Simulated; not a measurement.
# IrBaO3, PBE: a self-consistent calculation at fixed positions

Program: an electronic-structure code (development build), plane waves with its own PAW datasets. The cell is strained, with displaced atoms. It was generated, and needn't be a real material.

## Input

Lengths are in Å, energies in eV and positions fractional. Keys for the starting density, mixing and convergence are left out.

```yaml
crystal:
  lattice:
    - [4.193448, -0.000182, -0.000378]
    - [-0.000182, 4.193423, -0.000558]
    - [-0.000378, -0.000558, 4.193029]
  atoms:
    - { symbol: Ir, position: [0.976537, 0.013406, 0.025575] }
    - { symbol: Ba, position: [0.485512, 0.471805, 0.477712] }
    - { symbol: O, position: [0.415604, 0.985065, 0.07601] }
    - { symbol: O, position: [0.9797, 0.475442, 0.027525] }
    - { symbol: O, position: [0.997923, 0.989392, 0.485472] }
kpoints:
  mp_grid: { grid: [4, 4, 4], shift: [0.5, 0.5, 0.5] }
magnetization:
  spin_polarized: false
scf:
  occupations: { method: fermi_dirac }
  lower_state_search: "off"
hamiltonian:
  pseudopotentials: { kind: paw }
  xc: pbe
basis:
  ecutwfc: 420
```

## Result

- Free energy: -19586.3098 eV per cell, -3917.2620 eV per atom (its zero depends on the PAW datasets)
- Energy extrapolated to zero smearing: -19586.2476 eV per cell
- Valence electrons: 45
- k-points at the start of the run: 32
- Spin: not polarised

Electrons near each atom are the smooth valence density's integral over a sphere (radii in Å: Ir 1.40, Ba 1.40, O 0.95). The spheres may overlap, only waves up to 11 Å⁻¹ are summed, and the values aren't ionic charges.

| Atom | Electrons |
|---|---|
| Ir 1 | 16.27 |
| Ba 2 | 7.38 |
| O 3 | 5.70 |
| O 4 | 5.65 |
| O 5 | 5.65 |

Long-wave Fourier components of the smooth valence density, as the integral over the cell of the density times exp(-iG·r), in electrons:

| h k l | d, Å | Re | Im |
|---|---|---|---|
| 1 0 0 | 4.193 | 12.7 | -0.57 |
| 0 1 0 | 4.193 | 12.3 | -1.98 |
| 0 0 1 | 4.193 | 11.4 | -6.55 |
| 0 1 -1 | 2.966 | 8.05 | 1.93 |
| 1 -1 0 | 2.965 | 8.67 | -0.05 |
| 1 0 -1 | 2.965 | 9.97 | 0.65 |
| 1 1 0 | 2.965 | 9.38 | -2.00 |
| 1 0 1 | 2.965 | 8.49 | -0.22 |
| 0 1 1 | 2.965 | 7.81 | -3.59 |
| 1 1 -1 | 2.421 | -3.38 | -3.56 |
| 1 -1 1 | 2.421 | -5.56 | 1.24 |
| 1 -1 -1 | 2.421 | -4.65 | 0.45 |
| 1 1 1 | 2.421 | -5.41 | -3.21 |
| 2 0 0 | 2.097 | 14.8 | 5.74 |

This state isn't known to be the ground state.
